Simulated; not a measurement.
# LuFe2O4, PBE: a self-consistent calculation at fixed positions

Program: an electronic-structure code (development build), plane waves with its own PAW datasets. The cell is strained, with displaced atoms. It was generated, and needn't be a real material.

## Input

Lengths are in Å, energies in eV and positions fractional. Keys for the starting density, mixing and convergence are left out.

```yaml
crystal:
  lattice:
    - [3.441376, 0.066842, 0.03519]
    - [-1.662801, 3.054361, 0.00335]
    - [0.047596, -1.999284, 8.663905]
  atoms:
    - { symbol: Lu, position: [0.032771, 0.007702, 0.993138] }
    - { symbol: Fe, position: [0.267454, 0.425303, 0.643311] }
    - { symbol: Fe, position: [0.845802, 0.56157, 0.340444] }
    - { symbol: O, position: [0.098713, 0.247536, 0.389426] }
    - { symbol: O, position: [0.854583, 0.761352, 0.643346] }
    - { symbol: O, position: [0.28255, 0.571211, 0.868298] }
    - { symbol: O, position: [0.722637, 0.416548, 0.118234] }
kpoints:
  mp_grid: { grid: [6, 6, 2], shift: [0.5, 0.5, 0.5] }
magnetization:
  spin_polarized: false
scf:
  occupations: { method: fermi_dirac }
  lower_state_search: "off"
hamiltonian:
  pseudopotentials: { kind: paw }
  xc: pbe
basis:
  ecutwfc: 420
```

## Result

- Free energy: -25963.6246 eV per cell, -3709.0892 eV per atom (its zero depends on the PAW datasets)
- Energy extrapolated to zero smearing: -25963.4518 eV per cell
- Valence electrons: 81
- k-points at the start of the run: 36
- Spin: not polarised

Electrons near each atom are the smooth valence density's integral over a sphere (radii in Å: Lu 1.40, Fe 1.40, O 0.95). The spheres may overlap, only waves up to 11 Å⁻¹ are summed, and the values aren't ionic charges.

| Atom | Electrons |
|---|---|
| Lu 1 | 22.98 |
| Fe 2 | 15.90 |
| Fe 3 | 15.88 |
| O 4 | 5.60 |
| O 5 | 5.59 |
| O 6 | 5.71 |
| O 7 | 5.70 |

Long-wave Fourier components of the smooth valence density, as its integral over the cell times exp(-iG·r), in electrons:

| h k l | d, Å | Re | Im |
|---|---|---|---|
| 0 0 1 | 8.676 | 6.06 | 1.32 |
| 0 0 2 | 4.338 | 11.3 | 0.94 |
| 0 1 -1 | 3.060 | 25.1 | -1.18 |
| 1 0 0 | 3.042 | 26.8 | -4.54 |
| 0 1 0 | 3.011 | -11.1 | -1.98 |
| 1 0 -1 | 2.957 | -10.1 | 4.52 |
| 1 -1 0 | 2.934 | 24.1 | -3.02 |
| 0 0 3 | 2.892 | 37.7 | 2.72 |
| 1 -1 1 | 2.890 | -10.1 | 5.05 |
| 1 0 1 | 2.790 | 26.2 | -7.16 |
| 0 1 -2 | 2.774 | 26.9 | -4.77 |
| 1 -1 -1 | 2.681 | 25.1 | -12.2 |
| 0 1 1 | 2.670 | 20.2 | 1.76 |
| 1 0 -2 | 2.607 | 17.4 | -13.4 |

This state isn't known to be the ground state.
